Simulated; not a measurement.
# Ce2In6, PBE +U: a self-consistent calculation at fixed positions

Program: an electronic-structure code (development build), plane waves with its own PAW datasets. The cell is strained, with displaced atoms. It was generated, and needn't be a real material.

## Input

Lengths are in Å, energies in eV and positions fractional. Keys for the starting density, mixing and convergence are left out.

```yaml
crystal:
  lattice:
    - [4.657115, -0.153917, -4.760447]
    - [-0.031418, 4.769268, 0.122498]
    - [4.621606, 0.09108, 4.724938]
  atoms:
    - { symbol: Ce, position: [0.985618, 0.008862, 0.025061], spin: 1.0 }
    - { symbol: Ce, position: [0.487976, 0.008555, 0.496735], spin: -1.0 }
    - { symbol: In, position: [0.24315, 0.520188, 0.765112] }
    - { symbol: In, position: [0.74434, 0.49863, 0.243334] }
    - { symbol: In, position: [0.997308, 0.022556, 0.500494] }
    - { symbol: In, position: [0.501154, 0.98198, 0.020895] }
    - { symbol: In, position: [0.255454, 0.512545, 0.256001] }
    - { symbol: In, position: [0.76761, 0.492286, 0.743234] }
kpoints:
  mp_grid: { grid: [3, 4, 3], shift: [0.5, 0.5, 0.0] }
magnetization:
  spin_polarized: true
scf:
  occupations: { method: fermi_dirac }
hamiltonian:
  pseudopotentials: { kind: paw }
  xc: pbe
  hubbard:
    projectors: all-electron-ortho-atomic
    sites: [{ species: Ce, l: f, u_eff: 2.2 }]
basis:
  ecutwfc: 420
```

## Result

- Free energy: -46740.5464 eV per cell, -5842.5683 eV per atom (its zero depends on the PAW datasets)
- Energy extrapolated to zero smearing: -46740.4835 eV per cell
- Valence electrons: 102
- k-points at the start of the run: 18
- Spin: collinear
- Total spin moment of the cell: about 0.0 μB

Electrons near each atom are the smooth valence density's integral over a sphere (radii in Å: Ce 1.40, In 1.40). The spheres may overlap, only waves up to 11 Å⁻¹ are summed, and the values aren't ionic charges. The spin moments are the program's own, from other spheres that don't overlap.

| Atom | Electrons | Spin moment, μB |
|---|---|---|
| Ce 1 | 9.38 | 0.97 |
| Ce 2 | 9.37 | -0.97 |
| In 3 | 11.44 | 0.00 |
| In 4 | 11.48 | 0.00 |
| In 5 | 11.47 | 0.00 |
| In 6 | 11.47 | 0.00 |
| In 7 | 11.49 | 0.00 |
| In 8 | 11.44 | 0.00 |

Long-wave Fourier components of the smooth valence density, as its integral over the cell times exp(-iG·r), in electrons:

| h k l | d, Å | Re | Im |
|---|---|---|---|
| 1 0 0 | 6.653 | 0.94 | 0.36 |
| 0 0 1 | 6.606 | 0.43 | -3.22 |
| 0 1 0 | 4.764 | -4.55 | 0.35 |
| 1 0 -1 | 4.738 | -4.73 | -1.91 |
| 1 0 1 | 4.639 | -4.57 | 3.15 |
| 1 -1 0 | 3.960 | -3.26 | 2.67 |
| 0 1 1 | 3.914 | -0.63 | 0.15 |
| 0 1 -1 | 3.816 | -0.63 | 4.59 |
| 1 1 0 | 3.793 | 1.60 | -2.05 |
| 1 -1 -1 | 3.449 | -5.97 | 3.92 |
| 1 -1 1 | 3.346 | -5.55 | -0.56 |
| 2 0 0 | 3.326 | -5.70 | 3.01 |
| 0 0 2 | 3.303 | -6.27 | -2.78 |
| 1 1 1 | 3.302 | -5.81 | 0.21 |

This state isn't known to be the ground state. An open f shell has many self-consistent states, and a run often ends in a higher one.
